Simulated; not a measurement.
# Pd3Cd3Pr3, PBE: a self-consistent calculation at fixed positions

Program: an electronic-structure code (development build), plane waves with its own PAW datasets. The cell is strained, with displaced atoms. It was generated, and needn't be a real material.

## Input

Lengths are in Å, energies in eV and positions fractional. Keys for the starting density, mixing and convergence are left out.

```yaml
crystal:
  lattice:
    - [7.652045, -0.154357, -0.131445]
    - [-3.9597, 6.860185, 0.121743]
    - [-0.069119, 0.034015, 4.029169]
  atoms:
    - { symbol: Pd, position: [0.331002, 0.663218, 0.035558], spin: 1.0 }
    - { symbol: Pd, position: [0.651893, 0.333672, 0.95904], spin: 1.0 }
    - { symbol: Cd, position: [0.256068, 0.993183, 0.95734] }
    - { symbol: Cd, position: [0.763299, 0.752162, 0.981713] }
    - { symbol: Cd, position: [0.01535, 0.248407, 0.931617] }
    - { symbol: Pd, position: [0.988219, 0.992962, 0.459026], spin: 1.0 }
    - { symbol: Pr, position: [0.585229, 0.015744, 0.5201], spin: 2.0 }
    - { symbol: Pr, position: [0.4106, 0.415374, 0.450181], spin: 2.0 }
    - { symbol: Pr, position: [0.0019, 0.561575, 0.535345], spin: 2.0 }
kpoints:
  mp_grid: { grid: [3, 3, 5], shift: [0.0, 0.0, 0.5] }
magnetization:
  spin_polarized: true
scf:
  occupations: { method: fermi_dirac }
hamiltonian:
  pseudopotentials: { kind: paw }
  xc: pbe
basis:
  ecutwfc: 420
```

## Result

- Free energy: -66490.7878 eV per cell, -7387.8653 eV per atom (its zero depends on the PAW datasets)
- Energy extrapolated to zero smearing: -66490.4658 eV per cell
- Valence electrons: 153
- k-points at the start of the run: 23
- Spin: collinear
- Total spin moment of the cell: about 7.2 μB

Electrons near each atom are the smooth valence density's integral over a sphere (radii in Å: Pd 1.40, Cd 1.40, Pr 1.40). The spheres may overlap, only waves up to 11 Å⁻¹ are summed, and the values aren't ionic charges. The spin moments are the program's own, from other spheres that don't overlap.

| Atom | Electrons | Spin moment, μB |
|---|---|---|
| Pd 1 | 17.32 | -0.03 |
| Pd 2 | 17.34 | -0.03 |
| Cd 3 | 18.84 | 0.01 |
| Cd 4 | 18.84 | 0.01 |
| Cd 5 | 18.88 | 0.02 |
| Pd 6 | 17.31 | 0.00 |
| Pr 7 | 10.44 | 2.18 |
| Pr 8 | 10.46 | 2.13 |
| Pr 9 | 10.47 | 2.16 |

Long-wave Fourier components of the smooth valence density, as its integral over the cell times exp(-iG·r), in electrons:

| h k l | d, Å | Re | Im |
|---|---|---|---|
| 0 1 0 | 6.778 | 9.87 | -1.11 |
| 1 -1 0 | 6.774 | 11.2 | -0.56 |
| 1 0 0 | 6.549 | 10.4 | -1.91 |
| 0 0 1 | 4.027 | 36.1 | 9.80 |
| 1 -2 0 | 3.959 | 14.8 | -17.1 |
| 1 1 0 | 3.825 | 14.8 | -12.1 |
| 2 -1 0 | 3.822 | 21.9 | 23.4 |
| 1 -1 -1 | 3.521 | -7.18 | 2.26 |
| 0 1 1 | 3.486 | 2.33 | 4.47 |
| 1 0 -1 | 3.464 | -3.64 | -7.35 |
| 0 1 -1 | 3.438 | -14.1 | 0.93 |
| 1 -1 1 | 3.405 | 0.35 | -8.59 |
| 1 0 1 | 3.398 | -10.9 | 2.21 |
| 0 2 0 | 3.389 | 0.27 | 2.10 |

This state isn't known to be the ground state. An open f shell has many self-consistent states, and a run often ends in a higher one.
